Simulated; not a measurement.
# YGe2Rh2O, PBE: a self-consistent calculation at fixed positions

Program: an electronic-structure code (development build), plane waves with its own PAW datasets. The cell is a crystal's, with a point defect. It was generated, and needn't be a real material.

## Input

Lengths are in Å, energies in eV and positions fractional. Keys for the starting density, mixing and convergence are left out.

```yaml
crystal:
  lattice:
    - [-0.002574, 4.149107, -0.038429]
    - [4.125792, -0.002574, -0.007341]
    - [2.07074, 2.121067, -5.127209]
  atoms:
    - { symbol: "Y", position: [0.985876, 0.022649, 0.994328] }
    - { symbol: Ge, position: [0.356362, 0.38448, 0.246986] }
    - { symbol: Ge, position: [0.594038, 0.623004, 0.749878] }
    - { symbol: Rh, position: [0.749671, 0.273119, 0.508171] }
    - { symbol: Rh, position: [0.265033, 0.752153, 0.493549] }
    - { symbol: O, position: [0.221827, 0.278694, 0.55675] }
kpoints:
  mp_grid: { grid: [5, 5, 4], shift: [0.5, 0.0, 0.5] }
magnetization:
  spin_polarized: false
scf:
  occupations: { method: fermi_dirac, width: 0.1458 }
  lower_state_search: "off"
hamiltonian:
  pseudopotentials: { kind: paw }
  xc: pbe
basis:
  ecutwfc: 420
```

## Result

- Free energy: -25809.3191 eV per cell, -4301.5532 eV per atom (its zero depends on the PAW datasets)
- Energy extrapolated to zero smearing: -25809.2073 eV per cell
- Valence electrons: 79
- k-points at the start of the run: 50
- Spin: not polarised

Electrons near each atom are the smooth valence density's integral over a sphere (radii in Å: Y 1.40, Ge 1.40, Rh 1.40, O 0.95). The spheres may overlap, only waves up to 11 Å⁻¹ are summed, and the values aren't ionic charges.

| Atom | Electrons |
|---|---|
| Y 1 | 8.96 |
| Ge 2 | 14.67 |
| Ge 3 | 13.55 |
| Rh 4 | 16.81 |
| Rh 5 | 17.00 |
| O 6 | 6.12 |

Long-wave Fourier components of the smooth valence density, as its integral over the cell times exp(-iG·r), in electrons:

| h k l | d, Å | Re | Im |
|---|---|---|---|
| 0 0 1 | 5.104 | -25.3 | 2.33 |
| 1 0 1 | 3.869 | -7.23 | 3.10 |
| 0 1 1 | 3.830 | -3.10 | 3.38 |
| 0 1 0 | 3.820 | -11.9 | -5.17 |
| 1 0 0 | 3.818 | -9.58 | -6.55 |
| 1 -1 0 | 2.927 | 6.70 | 5.37 |
| 1 1 1 | 2.924 | 6.98 | 3.91 |
| 1 0 2 | 2.655 | 15.9 | -0.40 |
| 0 1 2 | 2.630 | 11.1 | -2.49 |
| 0 1 -1 | 2.620 | 15.9 | 2.59 |
| 1 0 -1 | 2.607 | 15.9 | 5.19 |
| 1 1 2 | 2.554 | 18.5 | -0.02 |
| 0 0 2 | 2.552 | 7.76 | -2.78 |
| 1 -1 1 | 2.551 | 18.7 | 1.67 |

This state isn't known to be the ground state.
